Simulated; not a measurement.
# Bi2O2Br2, PBE: a self-consistent calculation at fixed positions

Program: an electronic-structure code (development build), plane waves with its own PAW datasets. The cell is a known structure type with other elements put in, then strained and with its atoms displaced. It was generated, and needn't be a real material.

## Input

Lengths are in Å, energies in eV and positions fractional. Keys for the starting density, mixing and convergence are left out.

```yaml
crystal:
  lattice:
    - [4.147393, 0.011725, 0.012005]
    - [0.011725, 4.018075, 0.120825]
    - [0.019936, 0.200645, 6.740494]
  atoms:
    - { symbol: Bi, position: [0.987735, 0.505, 0.202077] }
    - { symbol: Bi, position: [0.504039, 0.996283, 0.800735] }
    - { symbol: O, position: [0.014054, 0.979286, 0.009393] }
    - { symbol: O, position: [0.522676, 0.47707, 0.994212] }
    - { symbol: Br, position: [0.981234, 0.51197, 0.652315] }
    - { symbol: Br, position: [0.497241, 0.008092, 0.351371] }
kpoints:
  mp_grid: { grid: [4, 5, 3], shift: [0.0, 0.0, 0.0] }
magnetization:
  spin_polarized: false
scf:
  occupations: { method: fermi_dirac }
  lower_state_search: "off"
hamiltonian:
  pseudopotentials: { kind: paw }
  xc: pbe
basis:
  ecutwfc: 420
```

## Result

- Free energy: -31494.5184 eV per cell, -5249.0864 eV per atom (its zero depends on the PAW datasets)
- Energy extrapolated to zero smearing: -31494.5184 eV per cell
- Valence electrons: 56
- k-points at the start of the run: 31
- Spin: not polarised

Electrons near each atom are the smooth valence density's integral over a sphere (radii in Å: Bi 1.40, O 0.95, Br 1.40). The spheres may overlap, only waves up to 11 Å⁻¹ are summed, and the values aren't ionic charges.

| Atom | Electrons |
|---|---|
| Bi 1 | 12.58 |
| Bi 2 | 12.55 |
| O 3 | 5.58 |
| O 4 | 5.57 |
| Br 5 | 6.17 |
| Br 6 | 6.17 |

Long-wave Fourier components of the smooth valence density, as its integral over the cell times exp(-iG·r), in electrons:

| h k l | d, Å | Re | Im |
|---|---|---|---|
| 0 0 1 | 6.731 | 12.4 | -0.12 |
| 1 0 0 | 4.147 | -0.02 | 1.77 |
| 0 1 0 | 4.013 | 0.02 | 0.55 |
| 0 1 1 | 3.541 | -0.19 | 10.9 |
| 1 0 1 | 3.540 | -0.08 | -11.5 |
| 1 0 -1 | 3.522 | -0.02 | 12.1 |
| 0 0 2 | 3.366 | -6.80 | 0.09 |
| 0 1 -1 | 3.360 | 0.34 | -10.5 |
| 1 1 0 | 2.892 | -11.6 | -0.17 |
| 1 -1 0 | 2.876 | -11.7 | -3.30 |
| 1 1 1 | 2.703 | 6.72 | 0.01 |
| 1 -1 -1 | 2.683 | 7.33 | -1.76 |
| 0 1 2 | 2.658 | 0.62 | 10.9 |
| 1 0 2 | 2.621 | 0.16 | -12.9 |

This state isn't known to be the ground state.
